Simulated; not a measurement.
# CdF6Cr, r2SCAN with spin-orbit coupling: a self-consistent calculation at fixed positions

Program: an electronic-structure code (development build), plane waves with its own PAW datasets. The cell is a crystal's, with a point defect. It was generated, and needn't be a real material.

## Input

Lengths are in Å, energies in eV and positions fractional. Keys for the starting density, mixing and convergence are left out.

```yaml
crystal:
  lattice:
    - [2.654643, 4.539213, -0.074803]
    - [-2.590679, 4.502283, -0.051385]
    - [-0.042697, -3.080332, 4.708935]
  atoms:
    - { symbol: Cd, position: [0.472977, 0.504372, 0.521693] }
    - { symbol: F, position: [0.027966, 0.982377, 0.964765] }
    - { symbol: F, position: [0.240152, 0.674389, 0.786] }
    - { symbol: F, position: [0.955211, 0.234024, 0.810449] }
    - { symbol: F, position: [0.650939, 0.915714, 0.741187] }
    - { symbol: F, position: [0.828393, 0.363824, 0.221075] }
    - { symbol: Cr, position: [0.048023, 0.783312, 0.178568], spin: 3, spin_axis: [0.23255, 0.58901, -0.77395] }
    - { symbol: F, position: [0.367884, 0.13697, 0.254629] }
kpoints:
  mp_grid: { grid: [4, 4, 4], shift: [0.0, 0.0, 0.5] }
magnetization:
  noncollinear: true
  spin_orbit: true
scf:
  occupations: { method: methfessel_paxton, width: 0.0138 }
hamiltonian:
  pseudopotentials: { kind: paw_fr }
  xc: r2scan
total_charge: 2
basis:
  ecutwfc: 500
```

## Result

- Free energy: -16493.6249 eV per cell, -2061.7031 eV per atom (its zero depends on the PAW datasets)
- Energy extrapolated to zero smearing: -16493.6248 eV per cell
- Valence electrons: 74
- k-points at the start of the run: 64
- Spin: spinor wavefunctions
- Total spin moment of the cell: about (0.1, 0.2, -0.3) μB

Electrons near each atom are the smooth valence density's integral over a sphere (radii in Å: Cd 1.40, F 0.96, Cr 1.40). The spheres may overlap, only waves up to 11 Å⁻¹ are summed, and the values aren't ionic charges. The spin moments are the program's own, under a smooth weight round each atom that overlaps its neighbours', so an atom can show some of a neighbour's spin and they needn't add up to the total.

| Atom | Electrons | Spin moment (x, y, z), μB |
|---|---|---|
| Cd 1 | 18.77 | -0.01, -0.01, 0.02 |
| F 2 | 6.57 | -0.20, -0.51, 0.66 |
| F 3 | 6.61 | -0.11, -0.29, 0.39 |
| F 4 | 6.42 | -0.18, -0.47, 0.61 |
| F 5 | 6.46 | -0.12, -0.29, 0.39 |
| F 6 | 6.42 | -0.12, -0.31, 0.40 |
| Cr 7 | 12.51 | 0.73, 1.86, -2.45 |
| F 8 | 6.60 | -0.07, -0.17, 0.23 |

Long-wave Fourier components of the smooth valence density, as its integral over the cell times exp(-iG·r), in electrons:

| h k l | d, Å | Re | Im |
|---|---|---|---|
| 0 0 1 | 4.665 | -1.12 | -0.76 |
| 1 1 -1 | 4.336 | -6.98 | -5.45 |
| 1 0 0 | 4.311 | 1.74 | -5.58 |
| 0 1 0 | 4.284 | -4.62 | 4.75 |
| 1 0 -1 | 3.862 | 29.7 | 6.59 |
| 0 1 -1 | 3.802 | 22.9 | 2.43 |
| 1 1 0 | 3.749 | 23.5 | 5.38 |
| 1 1 -2 | 2.805 | 9.50 | 1.92 |
| 0 1 1 | 2.756 | 14.3 | 2.52 |
| 1 0 1 | 2.748 | 21.4 | -4.87 |
| 2 1 -1 | 2.628 | -0.14 | 10.9 |
| 1 -1 0 | 2.622 | 5.57 | -1.62 |
| 1 2 -1 | 2.597 | 0.02 | 4.26 |
| 1 0 -2 | 2.410 | -12.4 | -3.15 |

A later search on this cell and these settings reached a state 38 meV per atom lower, so the state above isn't the ground state.
